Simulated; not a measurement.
# KBe8O9, PBE: a self-consistent calculation at fixed positions

Program: an electronic-structure code (development build), plane waves with its own PAW datasets. The cell is a slab in vacuum. It was generated, and needn't be a real material.

## Input

Lengths are in Å, energies in eV and positions fractional. Keys for the starting density, mixing and convergence are left out.

```yaml
crystal:
  lattice:
    - [8.13653159, 0.0, 0.0]
    - [-4.06826579, 7.04644305, 0.0]
    - [0.0, 0.0, 12.0]
  atoms:
    - { symbol: K, position: [0.0, 0.0, 0.5] }
    - { symbol: Be, position: [0.0, 0.333333333, 0.5] }
    - { symbol: Be, position: [0.0, 0.666666667, 0.5] }
    - { symbol: Be, position: [0.333333333, 0.0, 0.5] }
    - { symbol: Be, position: [0.333333333, 0.333333333, 0.5] }
    - { symbol: Be, position: [0.333333333, 0.666666667, 0.5] }
    - { symbol: Be, position: [0.666666667, 0.0, 0.5] }
    - { symbol: Be, position: [0.666666667, 0.333333333, 0.5] }
    - { symbol: Be, position: [0.666666667, 0.666666667, 0.5] }
    - { symbol: O, position: [0.11042244, 0.220844881, 0.5], spin: 0.3333 }
    - { symbol: O, position: [0.111111111, 0.555555556, 0.5] }
    - { symbol: O, position: [0.11042244, 0.88957756, 0.5], spin: 0.3333 }
    - { symbol: O, position: [0.444444444, 0.222222222, 0.5] }
    - { symbol: O, position: [0.444444444, 0.555555556, 0.5] }
    - { symbol: O, position: [0.444444444, 0.888888889, 0.5] }
    - { symbol: O, position: [0.777777778, 0.222222222, 0.5] }
    - { symbol: O, position: [0.777777778, 0.555555556, 0.5] }
    - { symbol: O, position: [0.779155119, 0.88957756, 0.5], spin: 0.3333 }
kpoints:
  mp_grid: { grid: [3, 3, 1], shift: [0.0, 0.0, 0.0] }
magnetization:
  spin_polarized: true
scf:
  occupations: { method: fermi_dirac, width: 0.0609 }
hamiltonian:
  pseudopotentials: { kind: paw }
  xc: pbe
basis:
  ecutwfc: 420
```

## Result

- Free energy: -7388.6824 eV per cell, -410.4824 eV per atom (its zero depends on the PAW datasets)
- Energy extrapolated to zero smearing: -7388.6584 eV per cell
- Valence electrons: 79
- k-points at the start of the run: 3
- Spin: collinear
- Total spin moment of the cell: about 1.0 μB

Electrons near each atom are the smooth valence density's integral over a sphere (radii in Å: K 1.40, Be 1.31, O 0.95). The spheres may overlap, only waves up to 11 Å⁻¹ are summed, and the values aren't ionic charges. The spin moments are the program's own, from other spheres that don't overlap.

| Atom | Electrons | Spin moment, μB |
|---|---|---|
| K 1 | 12.66 | 0.23 |
| Be 2 | 4.40 | 0.00 |
| Be 3 | 4.40 | 0.00 |
| Be 4 | 4.40 | 0.00 |
| Be 5 | 4.40 | 0.00 |
| Be 6 | 4.39 | 0.00 |
| Be 7 | 4.40 | 0.00 |
| Be 8 | 4.39 | 0.00 |
| Be 9 | 4.40 | 0.00 |
| O 10 | 6.10 | 0.14 |
| O 11 | 5.89 | 0.01 |
| O 12 | 6.10 | 0.14 |
| O 13 | 5.89 | 0.00 |
| O 14 | 5.89 | 0.01 |
| O 15 | 5.89 | 0.01 |
| O 16 | 5.89 | 0.00 |
| O 17 | 5.89 | 0.00 |
| O 18 | 6.10 | 0.14 |

Long-wave Fourier components of the smooth valence density, as its integral over the cell times exp(-iG·r), in electrons:

| h k l | d, Å | Re | Im |
|---|---|---|---|
| 0 0 1 | 12.000 | -76.6 | 0.00 |
| 1 0 0 | 7.046 | 6.45 | -0.03 |
| 1 -1 0 | 7.046 | 6.45 | 0.03 |
| 0 1 0 | 7.046 | 6.45 | 0.03 |
| 1 -1 1 | 6.076 | -6.30 | -0.02 |
| 1 -1 -1 | 6.076 | -6.30 | -0.02 |
| 0 1 1 | 6.076 | -6.30 | -0.02 |
| 0 1 -1 | 6.076 | -6.30 | -0.02 |
| 1 0 1 | 6.076 | -6.30 | 0.02 |
| 1 0 -1 | 6.076 | -6.30 | 0.02 |
| 0 0 2 | 6.000 | 69.9 | 0.00 |
| 0 1 2 | 4.568 | 5.86 | 0.00 |
| 0 1 -2 | 4.568 | 5.86 | 0.00 |
| 1 0 2 | 4.568 | 5.86 | 0.00 |

This state isn't known to be the ground state.
